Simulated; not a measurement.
# V4P4, PBE: a self-consistent calculation at fixed positions

Program: an electronic-structure code (development build), plane waves with its own PAW datasets. The cell is a known structure type with other elements put in, at an estimated volume. It was generated, and needn't be a real material.

## Input

Lengths are in Å, energies in eV and positions fractional. Keys for the starting density, mixing and convergence are left out.

```yaml
crystal:
  lattice:
    - [6.022375, 0.0, 0.0]
    - [0.0, 5.440414, 0.0]
    - [0.0, 0.0, 3.173406]
  atoms:
    - { symbol: V, position: [0.16, 0.0, 0.25] }
    - { symbol: V, position: [0.84, 0.0, 0.75] }
    - { symbol: V, position: [0.66, 0.5, 0.75] }
    - { symbol: V, position: [0.34, 0.5, 0.25] }
    - { symbol: P, position: [0.63, 0.2, 0.25] }
    - { symbol: P, position: [0.37, 0.8, 0.75] }
    - { symbol: P, position: [0.13, 0.3, 0.75] }
    - { symbol: P, position: [0.87, 0.7, 0.25] }
kpoints:
  mp_grid: { grid: [3, 4, 6], shift: [0.5, 0.0, 0.5] }
magnetization:
  spin_polarized: false
scf:
  occupations: { method: fermi_dirac }
  lower_state_search: "off"
hamiltonian:
  pseudopotentials: { kind: paw }
  xc: pbe
basis:
  ecutwfc: 420
```

## Result

- Free energy: -14676.3284 eV per cell, -1834.5410 eV per atom (its zero depends on the PAW datasets)
- Energy extrapolated to zero smearing: -14676.2771 eV per cell
- Valence electrons: 72
- k-points at the start of the run: 18
- Spin: not polarised

Electrons near each atom are the smooth valence density's integral over a sphere (radii in Å: V 1.40, P 1.39). The spheres may overlap, only waves up to 11 Å⁻¹ are summed, and the values aren't ionic charges.

| Atom | Electrons |
|---|---|
| V 1 | 13.01 |
| V 2 | 13.01 |
| V 3 | 13.01 |
| V 4 | 13.01 |
| P 5 | 5.11 |
| P 6 | 5.11 |
| P 7 | 5.11 |
| P 8 | 5.11 |

Long-wave Fourier components of the smooth valence density, as the integral over the cell of the density times exp(-iG·r), in electrons:

| h k l | d, Å | Re | Im |
|---|---|---|---|
| 1 1 0 | 4.037 | 19.1 | 0.00 |
| 1 -1 0 | 4.037 | 19.1 | 0.00 |
| 2 0 0 | 3.011 | -14.7 | 0.00 |
| 1 0 1 | 2.808 | -22.4 | 0.00 |
| 1 0 -1 | 2.808 | 22.4 | 0.00 |
| 0 2 0 | 2.720 | 26.3 | 0.00 |
| 2 1 0 | 2.635 | -4.87 | 0.00 |
| 2 -1 0 | 2.635 | 4.87 | 0.00 |
| 1 1 1 | 2.495 | 2.78 | 0.00 |
| 1 1 -1 | 2.495 | -2.78 | 0.00 |
| 1 -1 1 | 2.495 | -2.78 | 0.00 |
| 1 -1 -1 | 2.495 | 2.78 | 0.00 |
| 1 2 0 | 2.479 | 1.79 | 0.00 |
| 1 -2 0 | 2.479 | -1.79 | 0.00 |

This state isn't known to be the ground state.
